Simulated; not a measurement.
# S4N4C4Ca2, a composed functional: a self-consistent calculation at fixed positions

Program: an electronic-structure code (development build), plane waves with its own PAW datasets. The cell is a known structure type with other elements put in, at an estimated volume, with no exact symmetry. It was generated, and needn't be a real material.

## Input

Lengths are in Å, energies in eV and positions fractional. Keys for the starting density, mixing and convergence are left out.

```yaml
crystal:
  lattice:
    - [4.90453364, 3.31531853, 0.00725995]
    - [4.83265391, -3.2077113, 0.00218636]
    - [0.10632612, -0.00495595, -7.90109512]
  atoms:
    - { symbol: S, position: [0.74126, 0.853727, 0.325375] }
    - { symbol: S, position: [0.149634, 0.26155, 0.177622] }
    - { symbol: S, position: [0.262623, 0.146491, 0.666762] }
    - { symbol: S, position: [0.852219, 0.742367, 0.823265] }
    - { symbol: "N", position: [0.766534, 0.351452, 0.551807] }
    - { symbol: "N", position: [0.664351, 0.2336, 0.948067] }
    - { symbol: "N", position: [0.232705, 0.659317, 0.447772] }
    - { symbol: "N", position: [0.342818, 0.765422, 0.051646] }
    - { symbol: C, position: [0.9688, 0.258879, 0.608096] }
    - { symbol: C, position: [0.745072, 0.022801, 0.894803] }
    - { symbol: C, position: [0.020233, 0.75367, 0.39592] }
    - { symbol: C, position: [0.250233, 0.981768, 0.103536] }
    - { symbol: Ca, position: [0.592459, 0.414665, 0.254487] }
    - { symbol: Ca, position: [0.411313, 0.599472, 0.749223] }
kpoints:
  mp_grid: { grid: [4, 4, 3], shift: [0.0, 0.0, 0.5] }
magnetization:
  spin_polarized: false
scf:
  occupations: { method: fermi_dirac }
  lower_state_search: "off"
hamiltonian:
  pseudopotentials: { kind: paw }
  xc: { exchange: r2scan, correlation: pbe }
basis:
  ecutwfc: 500
```

## Result

- Free energy: -9819.8395 eV per cell, -701.4171 eV per atom (its zero depends on the PAW datasets)
- Energy extrapolated to zero smearing: -9819.8395 eV per cell
- Valence electrons: 80
- k-points at the start of the run: 26
- Spin: not polarised

Electrons near each atom are the smooth valence density's integral over a sphere (radii in Å: S 1.32, N 1.02, C 1.06, Ca 1.40). The spheres may overlap, only waves up to 11 Å⁻¹ are summed, and the values aren't ionic charges.

| Atom | Electrons |
|---|---|
| S 1 | 5.70 |
| S 2 | 5.72 |
| S 3 | 5.61 |
| S 4 | 5.73 |
| N 5 | 5.32 |
| N 6 | 5.29 |
| N 7 | 5.22 |
| N 8 | 5.23 |
| C 9 | 4.67 |
| C 10 | 4.73 |
| C 11 | 4.60 |
| C 12 | 4.63 |
| Ca 13 | 8.29 |
| Ca 14 | 8.28 |

Long-wave Fourier components of the smooth valence density, as the integral over the cell of the density times exp(-iG·r), in electrons:

| h k l | d, Å | Re | Im |
|---|---|---|---|
| 0 0 1 | 7.901 | -0.59 | -0.03 |
| 1 0 0 | 5.474 | -5.85 | 0.43 |
| 0 1 0 | 5.364 | -5.87 | 0.69 |
| 1 1 0 | 4.867 | 15.4 | -0.96 |
| 1 0 1 | 4.512 | -7.32 | -0.10 |
| 1 0 -1 | 4.488 | -6.96 | 0.16 |
| 0 1 1 | 4.455 | 7.16 | 0.18 |
| 0 1 -1 | 4.421 | 8.07 | -0.21 |
| 1 1 1 | 4.168 | 0.37 | 0.20 |
| 1 1 -1 | 4.121 | -0.15 | 0.09 |
| 0 0 2 | 3.951 | -6.14 | 0.18 |
| 1 -1 0 | 3.261 | -0.29 | -0.03 |
| 1 0 2 | 3.212 | -5.37 | -0.39 |
| 1 0 -2 | 3.195 | 18.2 | -0.14 |

This state isn't known to be the ground state.
